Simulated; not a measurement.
# Mn2RhSi2, a composed functional: a self-consistent calculation at fixed positions

Program: an electronic-structure code (development build), plane waves with its own PAW datasets. The cell is a known structure type with other elements put in, at an estimated volume. It was generated, and needn't be a real material.

## Input

Lengths are in Å, energies in eV and positions fractional. Keys for the starting density, mixing and convergence are left out.

```yaml
crystal:
  lattice:
    - [0.0, 3.729926, 0.0]
    - [3.729926, 0.0, 0.0]
    - [1.864963, 1.864963, -4.971965]
  atoms:
    - { symbol: Mn, position: [0.75, 0.25, 0.5] }
    - { symbol: Mn, position: [0.25, 0.75, 0.5] }
    - { symbol: Rh, position: [0.0, 0.0, 0.0] }
    - { symbol: Si, position: [0.375, 0.375, 0.25] }
    - { symbol: Si, position: [0.625, 0.625, 0.75] }
kpoints:
  mp_grid: { grid: [5, 5, 4], shift: [0.0, 0.0, 0.5] }
magnetization:
  spin_polarized: false
scf:
  occupations: { method: cold, width: 0.0235 }
  lower_state_search: "off"
hamiltonian:
  pseudopotentials: { kind: paw }
  xc: { exchange: { slater: 0.74, pbe: 0.26 }, correlation: pbe }
basis:
  ecutwfc: 420
```

## Result

- Free energy: -15156.9359 eV per cell, -3031.3872 eV per atom (its zero depends on the PAW datasets)
- Energy extrapolated to zero smearing: -15156.9359 eV per cell
- Valence electrons: 55
- k-points at the start of the run: 30
- Spin: not polarised

Electrons near each atom are the smooth valence density's integral over a sphere (radii in Å: Mn 1.40, Rh 1.40, Si 1.40). The spheres may overlap, only waves up to 11 Å⁻¹ are summed, and the values aren't ionic charges.

| Atom | Electrons |
|---|---|
| Mn 1 | 15.19 |
| Mn 2 | 15.19 |
| Rh 3 | 15.88 |
| Si 4 | 3.99 |
| Si 5 | 3.99 |

Long-wave Fourier components of the smooth valence density, as its integral over the cell times exp(-iG·r), in electrons:

| h k l | d, Å | Re | Im |
|---|---|---|---|
| 0 0 1 | 4.972 | -11.9 | 0.00 |
| 0 1 0 | 3.492 | 9.80 | 0.00 |
| 0 1 1 | 3.492 | 9.80 | 0.00 |
| 1 0 0 | 3.492 | 9.80 | 0.00 |
| 1 0 1 | 3.492 | 9.80 | 0.00 |
| 1 1 1 | 2.638 | -8.24 | 0.00 |
| 1 -1 0 | 2.638 | -8.24 | 0.00 |
| 0 0 2 | 2.486 | 26.1 | 0.00 |
| 0 1 2 | 2.478 | 9.67 | 0.00 |
| 0 1 -1 | 2.478 | 9.67 | 0.00 |
| 1 0 2 | 2.478 | 9.67 | 0.00 |
| 1 0 -1 | 2.478 | 9.67 | 0.00 |
| 1 1 0 | 2.330 | 25.2 | 0.00 |
| 1 1 2 | 2.330 | 25.2 | 0.00 |

This state isn't known to be the ground state.
